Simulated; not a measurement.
# Cs2F6Ge, r2SCAN: a self-consistent calculation at fixed positions

Program: an electronic-structure code (development build), plane waves with its own PAW datasets. The cell is a known structure type with other elements put in, then strained and with its atoms displaced. It was generated, and needn't be a real material.

## Input

Lengths are in Å, energies in eV and positions fractional. Keys for the starting density, mixing and convergence are left out.

```yaml
crystal:
  lattice:
    - [6.037986, 0.02917, -0.024451]
    - [-2.993731, 5.217564, 0.032396]
    - [-0.020123, 0.019169, 4.950942]
  atoms:
    - { symbol: Cs, position: [0.336051, 0.686054, 0.691255] }
    - { symbol: Cs, position: [0.669247, 0.336359, 0.280694] }
    - { symbol: F, position: [0.168754, 0.87273, 0.206191] }
    - { symbol: F, position: [0.109346, 0.280366, 0.20959] }
    - { symbol: F, position: [0.698469, 0.872088, 0.238094] }
    - { symbol: F, position: [0.861509, 0.164053, 0.763133] }
    - { symbol: F, position: [0.277005, 0.130946, 0.771757] }
    - { symbol: F, position: [0.882916, 0.745811, 0.788371] }
    - { symbol: Ge, position: [0.004718, 0.008966, 0.011195] }
kpoints:
  mp_grid: { grid: [4, 4, 4], shift: [0.0, 0.0, 0.0] }
magnetization:
  spin_polarized: false
scf:
  occupations: { method: fermi_dirac }
  lower_state_search: "off"
hamiltonian:
  pseudopotentials: { kind: paw }
  xc: r2scan
basis:
  ecutwfc: 500
```

## Result

- Free energy: -20542.1502 eV per cell, -2282.4611 eV per atom (its zero depends on the PAW datasets)
- Energy extrapolated to zero smearing: -20542.1502 eV per cell
- Valence electrons: 74
- k-points at the start of the run: 36
- Spin: not polarised

Electrons near each atom are the smooth valence density's integral over a sphere (radii in Å: Cs 1.40, F 0.96, Ge 1.40). The spheres may overlap, only waves up to 11 Å⁻¹ are summed, and the values aren't ionic charges.

| Atom | Electrons |
|---|---|
| Cs 1 | 6.72 |
| Cs 2 | 6.73 |
| F 3 | 6.76 |
| F 4 | 6.79 |
| F 5 | 6.72 |
| F 6 | 6.72 |
| F 7 | 6.75 |
| F 8 | 6.78 |
| Ge 9 | 14.68 |

Long-wave Fourier components of the smooth valence density, as the integral over the cell of the density times exp(-iG·r), in electrons:

| h k l | d, Å | Re | Im |
|---|---|---|---|
| 1 0 0 | 5.252 | 19.8 | -0.93 |
| 0 1 0 | 5.232 | 21.8 | -1.18 |
| 1 -1 0 | 5.208 | 15.6 | 1.32 |
| 0 0 1 | 4.951 | 15.1 | -0.81 |
| 0 1 1 | 3.610 | 12.5 | -1.07 |
| 1 0 -1 | 3.608 | 13.2 | -2.19 |
| 1 -1 -1 | 3.608 | 11.4 | -1.97 |
| 1 0 1 | 3.597 | 15.5 | -0.07 |
| 0 1 -1 | 3.582 | 13.5 | -0.60 |
| 1 -1 1 | 3.569 | 14.8 | -0.75 |
| 1 1 0 | 3.033 | 8.58 | -3.85 |
| 2 -1 0 | 3.019 | 5.09 | 0.66 |
| 1 -2 0 | 3.007 | 6.25 | -0.67 |
| 2 0 0 | 2.626 | -4.32 | -1.08 |

This state isn't known to be the ground state.
